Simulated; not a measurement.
# O2Ta2I2, LDA: a self-consistent calculation at fixed positions

Program: an electronic-structure code (development build), plane waves with its own PAW datasets. The cell is a known structure type with other elements put in, then strained and with its atoms displaced. It was generated, and needn't be a real material.

## Input

Lengths are in Å, energies in eV and positions fractional. Keys for the starting density, mixing and convergence are left out.

```yaml
crystal:
  lattice:
    - [3.998111, 0.061139, -0.018828]
    - [0.061139, 3.807182, -0.03527]
    - [-0.042726, -0.080039, 9.383492]
  atoms:
    - { symbol: O, position: [0.039288, 0.971103, 0.001086] }
    - { symbol: O, position: [0.594818, 0.460515, 0.977007] }
    - { symbol: Ta, position: [0.972046, 0.60807, 0.120593] }
    - { symbol: Ta, position: [0.435983, 0.02168, 0.867658] }
    - { symbol: I, position: [0.012444, 0.505697, 0.663473] }
    - { symbol: I, position: [0.48377, 0.986593, 0.323406] }
kpoints:
  mp_grid: { grid: [5, 5, 2], shift: [0.5, 0.5, 0.0] }
magnetization:
  spin_polarized: false
scf:
  occupations: { method: fermi_dirac }
  lower_state_search: "off"
hamiltonian:
  pseudopotentials: { kind: paw }
  xc: lda
basis:
  ecutwfc: 420
```

## Result

- Free energy: -35185.6049 eV per cell, -5864.2675 eV per atom (its zero depends on the PAW datasets)
- Energy extrapolated to zero smearing: -35185.5030 eV per cell
- Valence electrons: 72
- k-points at the start of the run: 26
- Spin: not polarised

Electrons near each atom are the smooth valence density's integral over a sphere (radii in Å: O 0.95, Ta 1.40, I 1.40). The spheres may overlap, only waves up to 11 Å⁻¹ are summed, and the values aren't ionic charges.

| Atom | Electrons |
|---|---|
| O 1 | 5.76 |
| O 2 | 5.63 |
| Ta 3 | 11.34 |
| Ta 4 | 11.02 |
| I 5 | 15.03 |
| I 6 | 15.04 |

Long-wave Fourier components of the smooth valence density, as its integral over the cell times exp(-iG·r), in electrons:

| h k l | d, Å | Re | Im |
|---|---|---|---|
| 0 0 1 | 9.382 | 12.9 | 0.79 |
| 0 0 2 | 4.691 | -4.23 | 0.20 |
| 1 0 0 | 3.997 | 1.24 | -2.46 |
| 0 1 0 | 3.805 | 1.77 | 5.19 |
| 1 0 -1 | 3.689 | -1.98 | -7.76 |
| 1 0 1 | 3.665 | 3.20 | 10.7 |
| 0 1 -1 | 3.548 | -3.12 | 13.0 |
| 0 1 1 | 3.505 | 6.56 | -9.23 |
| 0 0 3 | 3.127 | 19.7 | 3.29 |
| 1 0 -2 | 3.055 | -0.04 | 33.4 |
| 1 0 2 | 3.029 | 6.18 | -27.8 |
| 0 1 -2 | 2.981 | -6.96 | -27.4 |
| 0 1 2 | 2.930 | 2.86 | 25.7 |
| 1 1 0 | 2.800 | -21.7 | -1.06 |

This state isn't known to be the ground state.
